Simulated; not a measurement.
# TlS2Co2, PBE: a self-consistent calculation at fixed positions

Program: an electronic-structure code (development build), plane waves with its own PAW datasets. The cell is a known structure type with other elements put in, at an estimated volume. It was generated, and needn't be a real material.

## Input

Lengths are in Å, energies in eV and positions fractional. Keys for the starting density, mixing and convergence are left out.

```yaml
crystal:
  lattice:
    - [0.0, 3.751837, 0.0]
    - [3.751837, 0.0, 0.0]
    - [1.875918, 1.875918, -6.580501]
  atoms:
    - { symbol: Tl, position: [0.0, 0.0, 0.0] }
    - { symbol: S, position: [0.3537, 0.3537, 0.2926] }
    - { symbol: S, position: [0.6463, 0.6463, 0.7074] }
    - { symbol: Co, position: [0.75, 0.25, 0.5] }
    - { symbol: Co, position: [0.25, 0.75, 0.5] }
kpoints:
  mp_grid: { grid: [5, 5, 3], shift: [0.0, 0.0, 0.5] }
magnetization:
  spin_polarized: false
scf:
  occupations: { method: fermi_dirac }
  lower_state_search: "off"
hamiltonian:
  pseudopotentials: { kind: paw }
  xc: pbe
basis:
  ecutwfc: 420
```

## Result

- Free energy: -23501.9310 eV per cell, -4700.3862 eV per atom (its zero depends on the PAW datasets)
- Energy extrapolated to zero smearing: -23501.8233 eV per cell
- Valence electrons: 59
- k-points at the start of the run: 24
- Spin: not polarised

Electrons near each atom are the smooth valence density's integral over a sphere (radii in Å: Tl 1.40, S 1.32, Co 1.39). The spheres may overlap, only waves up to 11 Å⁻¹ are summed, and the values aren't ionic charges.

| Atom | Electrons |
|---|---|
| Tl 1 | 11.17 |
| S 2 | 5.40 |
| S 3 | 5.40 |
| Co 4 | 16.89 |
| Co 5 | 16.89 |

Long-wave Fourier components of the smooth valence density, as its integral over the cell times exp(-iG·r), in electrons:

| h k l | d, Å | Re | Im |
|---|---|---|---|
| 0 0 1 | 6.580 | -23.2 | 0.00 |
| 0 1 0 | 3.608 | 4.09 | 0.00 |
| 0 1 1 | 3.608 | 4.09 | 0.00 |
| 1 0 0 | 3.608 | 4.09 | 0.00 |
| 1 0 1 | 3.608 | 4.09 | 0.00 |
| 0 0 2 | 3.290 | 28.7 | 0.00 |
| 0 1 2 | 2.851 | 10.9 | 0.00 |
| 1 0 2 | 2.851 | 10.9 | 0.00 |
| 0 1 -1 | 2.851 | 10.9 | 0.00 |
| 1 0 -1 | 2.851 | 10.9 | 0.00 |
| 1 1 1 | 2.653 | -13.4 | 0.00 |
| 1 -1 0 | 2.653 | -13.4 | 0.00 |
| 1 1 0 | 2.461 | 27.0 | 0.00 |
| 1 1 2 | 2.461 | 27.0 | 0.00 |

This state isn't known to be the ground state.
